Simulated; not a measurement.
# Cl8SbI3, PBE: a self-consistent calculation at fixed positions

Program: an electronic-structure code (development build), plane waves with its own PAW datasets. The cell is a slab in vacuum. It was generated, and needn't be a real material.

## Input

Lengths are in Å, energies in eV and positions fractional. Keys for the starting density, mixing and convergence are left out.

```yaml
crystal:
  lattice:
    - [9.413014, 0.0, 0.0]
    - [0.230282, -7.646844, 0.0]
    - [0.0, 0.0, 23.08838273]
  atoms:
    - { symbol: Cl, position: [0.799234, 0.932547, 0.40288057] }
    - { symbol: Cl, position: [0.531115, 0.176885, 0.52424221] }
    - { symbol: Cl, position: [0.963825, 0.562232, 0.47555881] }
    - { symbol: Cl, position: [0.363383, 0.557974, 0.44953083] }
    - { symbol: Cl, position: [0.674598, 0.555504, 0.55870807] }
    - { symbol: Cl, position: [0.150647, 0.712993, 0.59496965] }
    - { symbol: Sb, position: [0.896574, 0.63658, 0.58017504] }
    - { symbol: I, position: [0.187154, 0.044628, 0.45918805] }
    - { symbol: I, position: [0.884421, 0.208422, 0.43610583] }
    - { symbol: I, position: [0.461607, 0.91425, 0.48646349] }
    - { symbol: Cl, position: [0.980395, 0.343783, 0.59711943] }
    - { symbol: Cl, position: [0.836075, 0.910095, 0.5670643] }
kpoints:
  mp_grid: { grid: [2, 3, 1], shift: [0.0, 0.0, 0.0] }
magnetization:
  spin_polarized: false
scf:
  occupations: { method: fermi_dirac }
hamiltonian:
  pseudopotentials: { kind: paw }
  xc: pbe
basis:
  ecutwfc: 420
```

## Result

- Free energy: -37661.5961 eV per cell, -3138.4663 eV per atom (its zero depends on the PAW datasets)
- Energy extrapolated to zero smearing: -37661.5061 eV per cell
- Valence electrons: 122
- k-points at the start of the run: 4
- Spin: not polarised

Electrons near each atom are the smooth valence density's integral over a sphere (radii in Å: Cl 1.28, Sb 1.40, I 1.40). The spheres may overlap, only waves up to 11 Å⁻¹ are summed, and the values aren't ionic charges.

| Atom | Electrons |
|---|---|
| Cl 1 | 6.13 |
| Cl 2 | 6.20 |
| Cl 3 | 6.13 |
| Cl 4 | 6.02 |
| Cl 5 | 6.25 |
| Cl 6 | 6.12 |
| Sb 7 | 13.28 |
| I 8 | 14.96 |
| I 9 | 14.92 |
| I 10 | 14.97 |
| Cl 11 | 6.17 |
| Cl 12 | 6.30 |

Long-wave Fourier components of the smooth valence density, as the integral over the cell of the density times exp(-iG·r), in electrons:

| h k l | d, Å | Re | Im |
|---|---|---|---|
| 0 0 1 | 23.088 | -112 | 1.88 |
| 0 0 2 | 11.544 | 83.6 | -1.27 |
| 1 0 0 | 9.409 | 21.9 | 11.0 |
| 1 0 1 | 8.713 | -20.9 | -3.74 |
| 1 0 -1 | 8.713 | -13.5 | -13.4 |
| 0 0 3 | 7.696 | -47.3 | -3.01 |
| 0 1 0 | 7.647 | 14.3 | 6.84 |
| 1 0 2 | 7.293 | 12.8 | -4.94 |
| 1 0 -2 | 7.293 | -2.92 | 9.15 |
| 0 1 1 | 7.259 | -24.5 | -19.1 |
| 0 1 -1 | 7.259 | -4.45 | 7.60 |
| 0 1 2 | 6.375 | 32.6 | 25.5 |
| 0 1 -2 | 6.375 | -2.65 | -19.7 |
| 1 1 0 | 6.024 | -9.56 | -15.3 |

This state isn't known to be the ground state.
